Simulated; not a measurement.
# SnK2Cl6, PBE: a self-consistent calculation at fixed positions

Program: an electronic-structure code (development build), plane waves with its own PAW datasets. The cell is a known structure type with other elements put in, at an estimated volume. It was generated, and needn't be a real material.

## Input

Lengths are in Å, energies in eV and positions fractional. Keys for the starting density, mixing and convergence are left out.

```yaml
crystal:
  lattice:
    - [0.0, 5.178289, 5.178289]
    - [5.178289, 0.0, 5.178289]
    - [5.178289, 5.178289, 0.0]
  atoms:
    - { symbol: Sn, position: [0.0, 0.0, 0.0] }
    - { symbol: K, position: [0.25, 0.25, 0.25] }
    - { symbol: K, position: [0.75, 0.75, 0.75] }
    - { symbol: Cl, position: [0.765, 0.235, 0.235] }
    - { symbol: Cl, position: [0.235, 0.765, 0.235] }
    - { symbol: Cl, position: [0.235, 0.765, 0.765] }
    - { symbol: Cl, position: [0.765, 0.235, 0.765] }
    - { symbol: Cl, position: [0.235, 0.235, 0.765] }
    - { symbol: Cl, position: [0.765, 0.765, 0.235] }
kpoints:
  mp_grid: { grid: [3, 3, 3], shift: [0.0, 0.0, 0.0] }
magnetization:
  spin_polarized: false
scf:
  occupations: { method: cold, width: 0.2608 }
  lower_state_search: "off"
hamiltonian:
  pseudopotentials: { kind: paw }
  xc: pbe
basis:
  ecutwfc: 420
```

## Result

- Free energy: -15589.8554 eV per cell, -1732.2062 eV per atom (its zero depends on the PAW datasets)
- Energy extrapolated to zero smearing: -15589.8554 eV per cell
- Valence electrons: 74
- k-points at the start of the run: 4
- Spin: not polarised

Electrons near each atom are the smooth valence density's integral over a sphere (radii in Å: Sn 1.40, K 1.40, Cl 1.28). The spheres may overlap, only waves up to 11 Å⁻¹ are summed, and the values aren't ionic charges.

| Atom | Electrons |
|---|---|
| Sn 1 | 12.32 |
| K 2 | 7.76 |
| K 3 | 7.76 |
| Cl 4 | 6.22 |
| Cl 5 | 6.22 |
| Cl 6 | 6.22 |
| Cl 7 | 6.22 |
| Cl 8 | 6.22 |
| Cl 9 | 6.22 |

Long-wave Fourier components of the smooth valence density, as its integral over the cell times exp(-iG·r), in electrons:

| h k l | d, Å | Re | Im |
|---|---|---|---|
| 0 1 0 | 5.979 | 15.0 | 0.00 |
| 1 0 0 | 5.979 | 15.0 | 0.00 |
| 1 1 1 | 5.979 | 15.0 | 0.00 |
| 0 0 1 | 5.979 | 15.0 | 0.00 |
| 0 1 1 | 5.178 | 8.52 | 0.00 |
| 1 0 1 | 5.178 | 8.52 | 0.00 |
| 1 1 0 | 5.178 | 8.52 | 0.00 |
| 1 -1 0 | 3.662 | 12.3 | 0.00 |
| 1 2 1 | 3.662 | 12.3 | 0.00 |
| 2 1 1 | 3.662 | 12.3 | 0.00 |
| 0 1 -1 | 3.662 | 12.3 | 0.00 |
| 1 0 -1 | 3.662 | 12.3 | 0.00 |
| 1 1 2 | 3.662 | 12.3 | 0.00 |
| 0 2 1 | 3.123 | 7.59 | 0.00 |

This state isn't known to be the ground state.
